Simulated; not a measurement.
# P4Ba4Pd2, PBE: a self-consistent calculation at fixed positions

Program: an electronic-structure code (development build), plane waves with its own PAW datasets. The cell is a known structure type with other elements put in, then strained and with its atoms displaced. It was generated, and needn't be a real material.

## Input

Lengths are in Å, energies in eV and positions fractional. Keys for the starting density, mixing and convergence are left out.

```yaml
crystal:
  lattice:
    - [6.615336, -0.005483, -0.072576]
    - [3.313664, -6.99229, -0.069147]
    - [0.06738, -0.027898, -5.888926]
  atoms:
    - { symbol: P, position: [0.266014, 0.787934, 0.774325] }
    - { symbol: P, position: [0.696786, 0.231932, 0.267801] }
    - { symbol: P, position: [0.019004, 0.2497, 0.225978] }
    - { symbol: P, position: [0.95253, 0.769118, 0.762441] }
    - { symbol: Ba, position: [0.439821, 0.141277, 0.730275] }
    - { symbol: Ba, position: [0.55215, 0.84795, 0.273308] }
    - { symbol: Pd, position: [0.003202, 0.987948, 0.058198] }
    - { symbol: Pd, position: [0.979822, 0.00344, 0.536076] }
    - { symbol: Ba, position: [0.726064, 0.536563, 0.761541] }
    - { symbol: Ba, position: [0.285949, 0.425717, 0.256525] }
kpoints:
  mp_grid: { grid: [3, 3, 3], shift: [0.0, 0.0, 0.0] }
magnetization:
  spin_polarized: false
scf:
  occupations: { method: tetrahedron }
  lower_state_search: "off"
hamiltonian:
  pseudopotentials: { kind: paw }
  xc: pbe
basis:
  ecutwfc: 420
```

## Result

- Free energy: -40770.5217 eV per cell, -4077.0522 eV per atom (its zero depends on the PAW datasets)
- Valence electrons: 96
- k-points at the start of the run: 14
- Spin: not polarised

Electrons near each atom are the smooth valence density's integral over a sphere (radii in Å: P 1.39, Ba 1.40, Pd 1.40). The spheres may overlap, only waves up to 11 Å⁻¹ are summed, and the values aren't ionic charges.

| Atom | Electrons |
|---|---|
| P 1 | 4.86 |
| P 2 | 4.91 |
| P 3 | 4.79 |
| P 4 | 4.85 |
| Ba 5 | 7.41 |
| Ba 6 | 7.39 |
| Pd 7 | 17.48 |
| Pd 8 | 17.46 |
| Ba 9 | 7.49 |
| Ba 10 | 7.65 |

Long-wave Fourier components of the smooth valence density, as its integral over the cell times exp(-iG·r), in electrons:

| h k l | d, Å | Re | Im |
|---|---|---|---|
| 0 1 0 | 6.989 | 29.8 | -0.68 |
| 1 1 0 | 5.982 | 23.4 | 2.07 |
| 1 0 0 | 5.975 | 21.5 | 1.91 |
| 0 0 1 | 5.888 | -1.31 | -2.14 |
| 0 1 1 | 4.524 | -9.01 | 0.74 |
| 0 1 -1 | 4.482 | 5.53 | 3.28 |
| 1 1 1 | 4.248 | 2.32 | -3.24 |
| 1 0 1 | 4.228 | -1.52 | -3.05 |
| 1 0 -1 | 4.160 | 4.83 | -1.36 |
| 1 1 -1 | 4.146 | -0.77 | -0.31 |
| 1 2 0 | 3.812 | 28.5 | 3.90 |
| 1 -1 0 | 3.807 | 25.1 | -0.80 |
| 0 2 0 | 3.495 | 20.8 | 3.97 |
| 2 1 0 | 3.307 | 35.8 | 3.61 |

This state isn't known to be the ground state.
